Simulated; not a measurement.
# KSmS2, r2SCAN: a self-consistent calculation at fixed positions

Program: an electronic-structure code (development build), plane waves with its own PAW datasets. The cell is strained, with displaced atoms. It was generated, and needn't be a real material.

## Input

Lengths are in Å, energies in eV and positions fractional. Keys for the starting density, mixing and convergence are left out.

```yaml
crystal:
  lattice:
    - [2.13373, 3.582194, -0.084947]
    - [-2.05168, 3.534822, -0.0654]
    - [-0.061988, -2.526153, 7.343561]
  atoms:
    - { symbol: K, position: [0.065971, 0.925324, 0.023081] }
    - { symbol: Sm, position: [0.467345, 0.521663, 0.515656] }
    - { symbol: S, position: [0.259952, 0.203378, 0.676553] }
    - { symbol: S, position: [0.823434, 0.721739, 0.249839] }
kpoints:
  mp_grid: { grid: [5, 5, 3], shift: [0.0, 0.0, 0.5] }
magnetization:
  spin_polarized: false
scf:
  occupations: { method: fermi_dirac }
  lower_state_search: standard
hamiltonian:
  pseudopotentials: { kind: paw }
  xc: r2scan
basis:
  ecutwfc: 500
```

## Result

- Free energy: -11614.4416 eV per cell, -2903.6104 eV per atom (its zero depends on the PAW datasets)
- Energy extrapolated to zero smearing: -11614.3239 eV per cell
- Valence electrons: 37
- k-points at the start of the run: 38
- Spin: not polarised

Electrons near each atom are the smooth valence density's integral over a sphere (radii in Å: K 1.40, Sm 1.40, S 1.32). The spheres may overlap, only waves up to 11 Å⁻¹ are summed, and the values aren't ionic charges.

| Atom | Electrons |
|---|---|
| K 1 | 7.90 |
| Sm 2 | 13.67 |
| S 3 | 5.49 |
| S 4 | 5.33 |

Long-wave Fourier components of the smooth valence density, as its integral over the cell times exp(-iG·r), in electrons:

| h k l | d, Å | Re | Im |
|---|---|---|---|
| 0 0 1 | 7.288 | -8.46 | -0.43 |
| 0 0 2 | 3.644 | 9.86 | -6.54 |
| 1 0 0 | 3.576 | -3.09 | -4.78 |
| 1 1 -1 | 3.533 | -4.26 | -0.47 |
| 0 1 0 | 3.517 | -4.23 | 4.04 |
| 1 0 -1 | 3.486 | 8.88 | 4.69 |
| 0 1 -1 | 3.409 | 7.74 | 2.83 |
| 1 1 0 | 3.340 | 8.82 | 1.13 |
| 1 1 -2 | 3.039 | 18.0 | 1.42 |
| 1 0 1 | 2.991 | 17.7 | -1.90 |
| 0 1 1 | 2.971 | 17.6 | 1.94 |
| 1 0 -2 | 2.840 | -1.80 | -4.72 |
| 0 1 -2 | 2.785 | -2.75 | 2.35 |
| 1 1 1 | 2.704 | -1.18 | 0.24 |

This state isn't known to be the ground state.
